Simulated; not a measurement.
# Hf2B2Te2, a composed functional: a self-consistent calculation at fixed positions

Program: an electronic-structure code (development build), plane waves with its own PAW datasets. The cell is a known structure type with other elements put in, at an estimated volume. It was generated, and needn't be a real material.

## Input

Lengths are in Å, energies in eV and positions fractional. Keys for the starting density, mixing and convergence are left out.

```yaml
crystal:
  lattice:
    - [3.457975, 0.0, 0.0]
    - [0.0, 3.457975, 0.0]
    - [0.0, 0.0, 9.167873]
  atoms:
    - { symbol: Hf, position: [0.0, 0.5, 0.217] }
    - { symbol: Hf, position: [0.5, 0.0, 0.783] }
    - { symbol: B, position: [0.0, 0.0, 0.0] }
    - { symbol: B, position: [0.5, 0.5, 0.0] }
    - { symbol: Te, position: [0.0, 0.5, 0.645] }
    - { symbol: Te, position: [0.5, 0.0, 0.355] }
kpoints:
  mp_grid: { grid: [4, 4, 1], shift: [0, 0, 0] }
magnetization:
  spin_polarized: false
scf:
  occupations: { method: fermi_dirac }
hamiltonian:
  pseudopotentials: { kind: paw }
  xc:
    exchange: pbe
    correlation: pbe
    exx: { coeff: 0.476, omega: 0.231 }
basis:
  ecutwfc: 420
```

## Result

The hybrid ran on the mesh above. Its free energy and density were then corrected to a 5×5×2 mesh, by adding the change that a PBE run showed between the two meshes.

- Free energy: -45732.7760 eV per cell, -7622.1293 eV per atom (its zero depends on the PAW datasets)
- Valence electrons: 90
- k-points at the start of the run: 6
- Spin: not polarised

Electrons near each atom are the smooth valence density's integral over a sphere (radii in Å: Hf 1.40, B 1.15, Te 1.40). The spheres may overlap, only waves up to 11 Å⁻¹ are summed, and the values aren't ionic charges.

| Atom | Electrons |
|---|---|
| Hf 1 | 24.04 |
| Hf 2 | 24.04 |
| B 3 | 2.37 |
| B 4 | 2.37 |
| Te 5 | 14.48 |
| Te 6 | 14.48 |

Long-wave Fourier components of the smooth valence density, as its integral over the cell times exp(-iG·r), in electrons:

| h k l | d, Å | Re | Im |
|---|---|---|---|
| 0 0 1 | 9.168 | -2.61 | 0.00 |
| 0 0 2 | 4.584 | -41.1 | 0.00 |
| 0 1 1 | 3.236 | 0.00 | 19.6 |
| 0 1 -1 | 3.236 | 0.00 | -19.6 |
| 1 0 1 | 3.236 | 0.00 | -19.6 |
| 1 0 -1 | 3.236 | 0.00 | 19.6 |
| 0 0 3 | 3.056 | -0.54 | 0.00 |
| 0 1 2 | 2.761 | 0.00 | 30.1 |
| 0 1 -2 | 2.761 | 0.00 | -30.1 |
| 1 0 2 | 2.761 | 0.00 | -30.1 |
| 1 0 -2 | 2.761 | 0.00 | 30.1 |
| 1 1 0 | 2.445 | -43.2 | 0.00 |
| 1 -1 0 | 2.445 | -43.2 | 0.00 |
| 1 1 1 | 2.363 | 4.64 | 0.00 |

This state isn't known to be the ground state.
